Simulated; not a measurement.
# Cs2Au2Te2, BLYP: a self-consistent calculation at fixed positions

Program: an electronic-structure code (development build), plane waves with its own PAW datasets. The cell is a slab in vacuum. It was generated, and needn't be a real material.

## Input

Lengths are in Å, energies in eV and positions fractional. Keys for the starting density, mixing and convergence are left out.

```yaml
crystal:
  lattice:
    - [6.083725, 0.0, 0.0]
    - [0.054817, -6.87566, 0.0]
    - [0.0, 0.0, 19.9178043]
  atoms:
    - { symbol: Cs, position: [0.239563, 0.693439, 0.42675387] }
    - { symbol: Cs, position: [0.733033, 0.281456, 0.44054852] }
    - { symbol: Au, position: [0.9506, 0.017018, 0.56637376] }
    - { symbol: Au, position: [0.45819, 0.018902, 0.57157213] }
    - { symbol: Te, position: [0.219547, 0.293851, 0.57206291] }
    - { symbol: Te, position: [0.700152, 0.745172, 0.57324613] }
kpoints:
  mp_grid: { grid: [3, 3, 1], shift: [0.0, 0.5, 0.0] }
magnetization:
  spin_polarized: false
scf:
  occupations: { method: cold, width: 0.0177 }
  lower_state_search: "off"
hamiltonian:
  pseudopotentials: { kind: paw }
  xc: blyp
efield:
  axis: 3
  dipole_correction: true
basis:
  ecutwfc: 420
```

## Result

- Free energy: -51726.4761 eV per cell, -8621.0794 eV per atom (its zero depends on the PAW datasets)
- Energy extrapolated to zero smearing: -51726.4761 eV per cell
- Valence electrons: 88
- k-points at the start of the run: 5
- Spin: not polarised

Electrons near each atom are the smooth valence density's integral over a sphere (radii in Å: Cs 1.40, Au 1.40, Te 1.40). The spheres may overlap, only waves up to 11 Å⁻¹ are summed, and the values aren't ionic charges.

| Atom | Electrons |
|---|---|
| Cs 1 | 6.66 |
| Cs 2 | 6.67 |
| Au 3 | 18.04 |
| Au 4 | 18.17 |
| Te 5 | 14.35 |
| Te 6 | 14.39 |

Long-wave Fourier components of the smooth valence density, as its integral over the cell times exp(-iG·r), in electrons:

| h k l | d, Å | Re | Im |
|---|---|---|---|
| 0 0 1 | 19.918 | -78.3 | 22.9 |
| 0 0 2 | 9.959 | 52.7 | -40.1 |
| 0 1 0 | 6.876 | 26.1 | -3.66 |
| 0 0 3 | 6.639 | -19.4 | 47.7 |
| 0 1 1 | 6.499 | -21.8 | 17.4 |
| 0 1 -1 | 6.499 | -25.2 | -10.3 |
| 1 0 0 | 6.083 | -2.11 | 0.34 |
| 1 0 1 | 5.818 | 1.09 | -1.78 |
| 1 0 -1 | 5.818 | 2.24 | 0.67 |
| 0 1 2 | 5.658 | 13.6 | -27.4 |
| 0 1 -2 | 5.658 | 19.2 | 21.0 |
| 1 0 2 | 5.191 | 0.33 | 2.98 |
| 1 0 -2 | 5.191 | -1.35 | -0.88 |
| 0 0 4 | 4.979 | -12.2 | -44.7 |

This state isn't known to be the ground state.
